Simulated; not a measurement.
# As2Al2O9Pb2, a composed functional: a self-consistent calculation at fixed positions

Program: an electronic-structure code (development build), plane waves with its own PAW datasets. The cell is a known structure type with other elements put in, at an estimated volume. It was generated, and needn't be a real material.

## Input

Lengths are in Å, energies in eV and positions fractional. Keys for the starting density, mixing and convergence are left out.

```yaml
crystal:
  lattice:
    - [6.943709, 0.0, 0.0]
    - [-0.713119, 7.843483, 0.0]
    - [-1.512472, -1.573928, 4.303078]
  atoms:
    - { symbol: As, position: [0.8555, 0.2769, 0.1248] }
    - { symbol: As, position: [0.1445, 0.7231, 0.8752] }
    - { symbol: Al, position: [0.7241, 0.4694, 0.6738] }
    - { symbol: Al, position: [0.2759, 0.5306, 0.3262] }
    - { symbol: O, position: [0.79, 0.2812, 0.436] }
    - { symbol: O, position: [0.21, 0.7188, 0.564] }
    - { symbol: O, position: [0.772, 0.1098, 0.878] }
    - { symbol: O, position: [0.228, 0.8902, 0.122] }
    - { symbol: O, position: [0.762, 0.432, 0.041] }
    - { symbol: O, position: [0.238, 0.568, 0.959] }
    - { symbol: O, position: [0.913, 0.6721, 0.792] }
    - { symbol: O, position: [0.087, 0.3279, 0.208] }
    - { symbol: O, position: [0.5, 0.5, 0.5] }
    - { symbol: Pb, position: [0.7033, 0.8477, 0.2835] }
    - { symbol: Pb, position: [0.2967, 0.1523, 0.7165] }
kpoints:
  mp_grid: { grid: [3, 3, 4], shift: [0.0, 0.0, 0.5] }
magnetization:
  spin_polarized: false
scf:
  occupations: { method: fermi_dirac, width: 0.0223 }
  lower_state_search: "off"
hamiltonian:
  pseudopotentials: { kind: paw }
  xc: { exchange: r2scan, correlation: pbe }
basis:
  ecutwfc: 500
```

## Result

- Free energy: -39759.2546 eV per cell, -2650.6170 eV per atom (its zero depends on the PAW datasets)
- Energy extrapolated to zero smearing: -39759.2545 eV per cell
- Valence electrons: 118
- k-points at the start of the run: 18
- Spin: not polarised

Electrons near each atom are the smooth valence density's integral over a sphere (radii in Å: As 1.40, Al 1.40, O 0.95, Pb 1.40). The spheres may overlap, only waves up to 11 Å⁻¹ are summed, and the values aren't ionic charges.

| Atom | Electrons |
|---|---|
| As 1 | 19.80 |
| As 2 | 19.80 |
| Al 3 | 4.68 |
| Al 4 | 4.68 |
| O 5 | 5.93 |
| O 6 | 5.93 |
| O 7 | 6.30 |
| O 8 | 6.30 |
| O 9 | 6.14 |
| O 10 | 6.14 |
| O 11 | 6.17 |
| O 12 | 6.17 |
| O 13 | 6.01 |
| Pb 14 | 11.69 |
| Pb 15 | 11.69 |

Long-wave Fourier components of the smooth valence density, as its integral over the cell times exp(-iG·r), in electrons:

| h k l | d, Å | Re | Im |
|---|---|---|---|
| 0 1 0 | 7.366 | -9.73 | 0.00 |
| 1 0 0 | 6.457 | 18.3 | 0.00 |
| 1 -1 0 | 5.431 | -24.9 | 0.00 |
| 0 1 -1 | 4.439 | 8.02 | 0.00 |
| 1 1 0 | 4.432 | 15.9 | 0.00 |
| 1 0 -1 | 4.375 | -4.91 | 0.00 |
| 0 0 1 | 4.303 | 16.9 | 0.00 |
| 1 1 -1 | 4.170 | 25.9 | 0.00 |
| 0 2 0 | 3.683 | -26.2 | 0.00 |
| 1 -2 0 | 3.521 | -3.35 | 0.00 |
| 1 -1 -1 | 3.454 | -42.5 | 0.00 |
| 0 2 -1 | 3.443 | -42.2 | 0.00 |
| 1 -1 1 | 3.297 | 2.83 | 0.00 |
| 0 1 1 | 3.260 | -11.2 | 0.00 |

This state isn't known to be the ground state.
